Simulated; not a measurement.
# Rh4Se2, revPBE: a self-consistent calculation at fixed positions

Program: an electronic-structure code (development build), plane waves with its own PAW datasets. The cell is a known structure type with other elements put in, at an estimated volume. It was generated, and needn't be a real material.

## Input

Lengths are in Å, energies in eV and positions fractional. Keys for the starting density, mixing and convergence are left out.

```yaml
crystal:
  lattice:
    - [0.0, 3.82157537, 3.82157537]
    - [3.82157537, 0.0, 3.82157537]
    - [3.82157537, 3.82157537, 0.0]
  atoms:
    - { symbol: Rh, position: [0.625, 0.625, 0.625] }
    - { symbol: Rh, position: [0.125, 0.625, 0.625] }
    - { symbol: Rh, position: [0.625, 0.625, 0.125] }
    - { symbol: Rh, position: [0.625, 0.125, 0.625] }
    - { symbol: Se, position: [0.0, 0.0, 0.0] }
    - { symbol: Se, position: [0.25, 0.25, 0.25] }
kpoints:
  mp_grid: { grid: [4, 4, 4], shift: [0.0, 0.0, 0.0] }
magnetization:
  spin_polarized: false
scf:
  occupations: { method: fermi_dirac, width: 0.1491 }
  lower_state_search: "off"
hamiltonian:
  pseudopotentials: { kind: paw }
  xc: revpbe
basis:
  ecutwfc: 420
```

## Result

- Free energy: -36575.9168 eV per cell, -6095.9861 eV per atom (its zero depends on the PAW datasets)
- Energy extrapolated to zero smearing: -36575.5167 eV per cell
- Valence electrons: 100
- k-points at the start of the run: 8
- Spin: not polarised

Electrons near each atom are the smooth valence density's integral over a sphere (radii in Å: Rh 1.40, Se 1.40). The spheres may overlap, only waves up to 11 Å⁻¹ are summed, and the values aren't ionic charges.

| Atom | Electrons |
|---|---|
| Rh 1 | 16.05 |
| Rh 2 | 16.05 |
| Rh 3 | 16.05 |
| Rh 4 | 16.05 |
| Se 5 | 14.62 |
| Se 6 | 14.62 |

Long-wave Fourier components of the smooth valence density, as its integral over the cell times exp(-iG·r), in electrons:

| h k l | d, Å | Re | Im |
|---|---|---|---|
| 0 0 1 | 4.413 | -6.07 | 6.07 |
| 0 1 0 | 4.413 | -6.07 | 6.07 |
| 1 0 0 | 4.413 | -6.07 | 6.07 |
| 1 1 1 | 4.413 | -6.07 | -6.07 |
| 0 1 -1 | 2.702 | 20.0 | 0.00 |
| 1 0 -1 | 2.702 | 20.0 | 0.00 |
| 1 1 2 | 2.702 | 20.0 | 0.00 |
| 1 2 1 | 2.702 | 20.0 | 0.00 |
| 1 -1 0 | 2.702 | 20.0 | 0.00 |
| 2 1 1 | 2.702 | 20.0 | 0.00 |
| 1 1 -1 | 2.304 | 20.3 | -20.3 |
| 1 2 0 | 2.304 | 20.3 | 20.3 |
| 1 2 2 | 2.304 | 20.3 | -20.3 |
| 2 1 0 | 2.304 | 20.3 | 20.3 |

This state isn't known to be the ground state.
